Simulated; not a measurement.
# Sr2S2Cu2P2, PBE: a self-consistent calculation at fixed positions

Program: an electronic-structure code (development build), plane waves with its own PAW datasets. The cell is a known structure type with other elements put in, at an estimated volume. It was generated, and needn't be a real material.

## Input

Lengths are in Å, energies in eV and positions fractional. Keys for the starting density, mixing and convergence are left out.

```yaml
crystal:
  lattice:
    - [4.130754, 0.0, 0.0]
    - [0.0, 4.130754, 0.0]
    - [0.0, 0.0, 9.041506]
  atoms:
    - { symbol: Sr, position: [0.25, 0.25, 0.1677] }
    - { symbol: Sr, position: [0.75, 0.75, 0.8323] }
    - { symbol: S, position: [0.25, 0.25, 0.6648] }
    - { symbol: S, position: [0.75, 0.75, 0.3352] }
    - { symbol: Cu, position: [0.25, 0.75, 0.0] }
    - { symbol: Cu, position: [0.75, 0.25, 0.0] }
    - { symbol: P, position: [0.25, 0.75, 0.5] }
    - { symbol: P, position: [0.75, 0.25, 0.5] }
kpoints:
  mp_grid: { grid: [4, 4, 2], shift: [0.0, 0.0, 0.0] }
magnetization:
  spin_polarized: false
scf:
  occupations: { method: fermi_dirac }
  lower_state_search: "off"
hamiltonian:
  pseudopotentials: { kind: paw }
  xc: pbe
basis:
  ecutwfc: 420
```

## Result

- Free energy: -23648.9679 eV per cell, -2956.1210 eV per atom (its zero depends on the PAW datasets)
- Energy extrapolated to zero smearing: -23648.8721 eV per cell
- Valence electrons: 80
- k-points at the start of the run: 12
- Spin: not polarised

Electrons near each atom are the smooth valence density's integral over a sphere (radii in Å: Sr 1.40, S 1.32, Cu 1.40, P 1.39). The spheres may overlap, only waves up to 11 Å⁻¹ are summed, and the values aren't ionic charges.

| Atom | Electrons |
|---|---|
| Sr 1 | 8.40 |
| Sr 2 | 8.40 |
| S 3 | 5.25 |
| S 4 | 5.25 |
| Cu 5 | 18.66 |
| Cu 6 | 18.66 |
| P 7 | 4.18 |
| P 8 | 4.18 |

Long-wave Fourier components of the smooth valence density, as its integral over the cell times exp(-iG·r), in electrons:

| h k l | d, Å | Re | Im |
|---|---|---|---|
| 0 0 1 | 9.041 | 31.2 | 0.00 |
| 0 0 2 | 4.521 | 28.9 | 0.00 |
| 0 1 1 | 3.757 | -4.06 | 0.00 |
| 0 1 -1 | 3.757 | 4.06 | 0.00 |
| 1 0 1 | 3.757 | -4.06 | 0.00 |
| 1 0 -1 | 3.757 | 4.06 | 0.00 |
| 0 1 2 | 3.050 | -12.7 | 0.00 |
| 0 1 -2 | 3.050 | 12.7 | 0.00 |
| 1 0 2 | 3.050 | -12.7 | 0.00 |
| 1 0 -2 | 3.050 | 12.7 | 0.00 |
| 0 0 3 | 3.014 | 21.7 | 0.00 |
| 1 1 0 | 2.921 | 18.0 | 0.00 |
| 1 -1 0 | 2.921 | -18.0 | 0.00 |
| 1 1 1 | 2.779 | 23.4 | 0.00 |

This state isn't known to be the ground state.
